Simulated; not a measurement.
# NiNaCs2Br6, r2SCAN +U: a self-consistent calculation at fixed positions

Program: an electronic-structure code (development build), plane waves with its own PAW datasets. The cell is a known structure type with other elements put in, at an estimated volume. It was generated, and needn't be a real material.

## Input

Lengths are in Å, energies in eV and positions fractional. Keys for the starting density, mixing and convergence are left out.

```yaml
crystal:
  lattice:
    - [0.0, 5.30612312, 5.30612312]
    - [5.30612312, 0.0, 5.30612312]
    - [5.30612312, 5.30612312, 0.0]
  atoms:
    - { symbol: Ni, position: [0.0, 0.0, 0.0], spin: 3.0 }
    - { symbol: Na, position: [0.5, 0.5, 0.5] }
    - { symbol: Cs, position: [0.25, 0.25, 0.25] }
    - { symbol: Cs, position: [0.75, 0.75, 0.75] }
    - { symbol: Br, position: [0.771384581, 0.228615419, 0.228615419] }
    - { symbol: Br, position: [0.228615419, 0.771384581, 0.771384581] }
    - { symbol: Br, position: [0.228615419, 0.771384581, 0.228615419] }
    - { symbol: Br, position: [0.771384581, 0.228615419, 0.771384581] }
    - { symbol: Br, position: [0.228615419, 0.228615419, 0.771384581] }
    - { symbol: Br, position: [0.771384581, 0.771384581, 0.228615419] }
kpoints:
  mp_grid: { grid: [3, 3, 3], shift: [0.0, 0.0, 0.0] }
magnetization:
  spin_polarized: true
scf:
  occupations: { method: fermi_dirac, width: 0.0159 }
hamiltonian:
  pseudopotentials: { kind: paw }
  xc: r2scan
  hubbard:
    projectors: all-electron-ortho-atomic
    sites: [{ species: Ni, l: d, u_eff: 1.96 }]
basis:
  ecutwfc: 500
```

## Result

- Free energy: -35475.7678 eV per cell, -3547.5768 eV per atom (its zero depends on the PAW datasets)
- Energy extrapolated to zero smearing: -35475.7628 eV per cell
- Valence electrons: 87
- k-points at the start of the run: 4
- Spin: collinear
- Total spin moment of the cell: about 1.0 μB

Electrons near each atom are the smooth valence density's integral over a sphere (radii in Å: Ni 1.38, Na 1.40, Cs 1.40, Br 1.40). The spheres may overlap, only waves up to 11 Å⁻¹ are summed, and the values aren't ionic charges. The spin moments are the program's own, from other spheres that don't overlap.

| Atom | Electrons | Spin moment, μB |
|---|---|---|
| Ni 1 | 17.53 | 1.28 |
| Na 2 | 8.27 | 0.01 |
| Cs 3 | 6.69 | 0.00 |
| Cs 4 | 6.69 | 0.00 |
| Br 5 | 6.14 | -0.04 |
| Br 6 | 6.14 | -0.04 |
| Br 7 | 6.14 | -0.04 |
| Br 8 | 6.14 | -0.04 |
| Br 9 | 6.14 | -0.04 |
| Br 10 | 6.14 | -0.04 |

Eigenvalues of the Hubbard occupation matrices (spin up; spin down):

- Ni 1 3d: 0.93 0.93 1.00 1.00 1.00; 0.30 0.30 1.00 1.00 1.00

Long-wave Fourier components of the smooth valence density, as its integral over the cell times exp(-iG·r), in electrons:

| h k l | d, Å | Re | Im |
|---|---|---|---|
| 0 1 0 | 6.127 | 13.0 | 0.00 |
| 1 0 0 | 6.127 | 13.0 | 0.00 |
| 1 1 1 | 6.127 | 13.0 | 0.00 |
| 0 0 1 | 6.127 | 13.0 | 0.00 |
| 0 1 1 | 5.306 | 22.8 | 0.00 |
| 1 0 1 | 5.306 | 22.8 | 0.00 |
| 1 1 0 | 5.306 | 22.8 | 0.00 |
| 0 1 -1 | 3.752 | 22.9 | 0.00 |
| 1 0 -1 | 3.752 | 22.9 | 0.00 |
| 1 1 2 | 3.752 | 22.9 | 0.00 |
| 1 2 1 | 3.752 | 22.9 | 0.00 |
| 1 -1 0 | 3.752 | 22.9 | 0.00 |
| 2 1 1 | 3.752 | 22.9 | 0.00 |
| 0 2 1 | 3.200 | 6.23 | 0.00 |

This state isn't known to be the ground state.
